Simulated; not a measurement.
# Sb2In2Sm, PBE: a self-consistent calculation at fixed positions

Program: an electronic-structure code (development build), plane waves with its own PAW datasets. The cell is a known structure type with other elements put in, at an estimated volume. It was generated, and needn't be a real material.

## Input

Lengths are in Å, energies in eV and positions fractional. Keys for the starting density, mixing and convergence are left out.

```yaml
crystal:
  lattice:
    - [0.0, 4.570513, 0.0]
    - [4.570513, 0.0, 0.0]
    - [2.285257, 2.285257, -5.26022]
  atoms:
    - { symbol: Sb, position: [0.375, 0.375, 0.25] }
    - { symbol: Sb, position: [0.625, 0.625, 0.75] }
    - { symbol: In, position: [0.75, 0.25, 0.5] }
    - { symbol: In, position: [0.25, 0.75, 0.5] }
    - { symbol: Sm, position: [0.0, 0.0, 0.0] }
kpoints:
  mp_grid: { grid: [4, 4, 4], shift: [0.0, 0.0, 0.5] }
magnetization:
  spin_polarized: false
scf:
  occupations: { method: fermi_dirac, width: 0.0245 }
  lower_state_search: "off"
hamiltonian:
  pseudopotentials: { kind: paw }
  xc: pbe
basis:
  ecutwfc: 420
```

## Result

- Free energy: -32400.6846 eV per cell, -6480.1369 eV per atom (its zero depends on the PAW datasets)
- Energy extrapolated to zero smearing: -32400.6482 eV per cell
- Valence electrons: 72
- k-points at the start of the run: 11
- Spin: not polarised

Electrons near each atom are the smooth valence density's integral over a sphere (radii in Å: Sb 1.40, In 1.40, Sm 1.40). The spheres may overlap, only waves up to 11 Å⁻¹ are summed, and the values aren't ionic charges.

| Atom | Electrons |
|---|---|
| Sb 1 | 13.56 |
| Sb 2 | 13.56 |
| In 3 | 11.92 |
| In 4 | 11.92 |
| Sm 5 | 13.76 |

Long-wave Fourier components of the smooth valence density, as its integral over the cell times exp(-iG·r), in electrons:

| h k l | d, Å | Re | Im |
|---|---|---|---|
| 0 0 1 | 5.260 | -8.56 | 0.00 |
| 0 1 0 | 4.192 | -4.48 | 0.00 |
| 0 1 1 | 4.192 | -4.48 | 0.00 |
| 1 0 0 | 4.192 | -4.48 | 0.00 |
| 1 0 1 | 4.192 | -4.48 | 0.00 |
| 1 1 1 | 3.232 | 12.1 | 0.00 |
| 1 -1 0 | 3.232 | 12.1 | 0.00 |
| 0 1 2 | 2.782 | 19.8 | 0.00 |
| 1 0 2 | 2.782 | 19.8 | 0.00 |
| 0 1 -1 | 2.782 | 19.8 | 0.00 |
| 1 0 -1 | 2.782 | 19.8 | 0.00 |
| 1 1 0 | 2.754 | 21.9 | 0.00 |
| 1 1 2 | 2.754 | 21.9 | 0.00 |
| 1 -1 1 | 2.754 | 21.9 | 0.00 |

A later search on this cell and these settings reached a state 4.2 meV per atom lower, so the state above isn't the ground state.
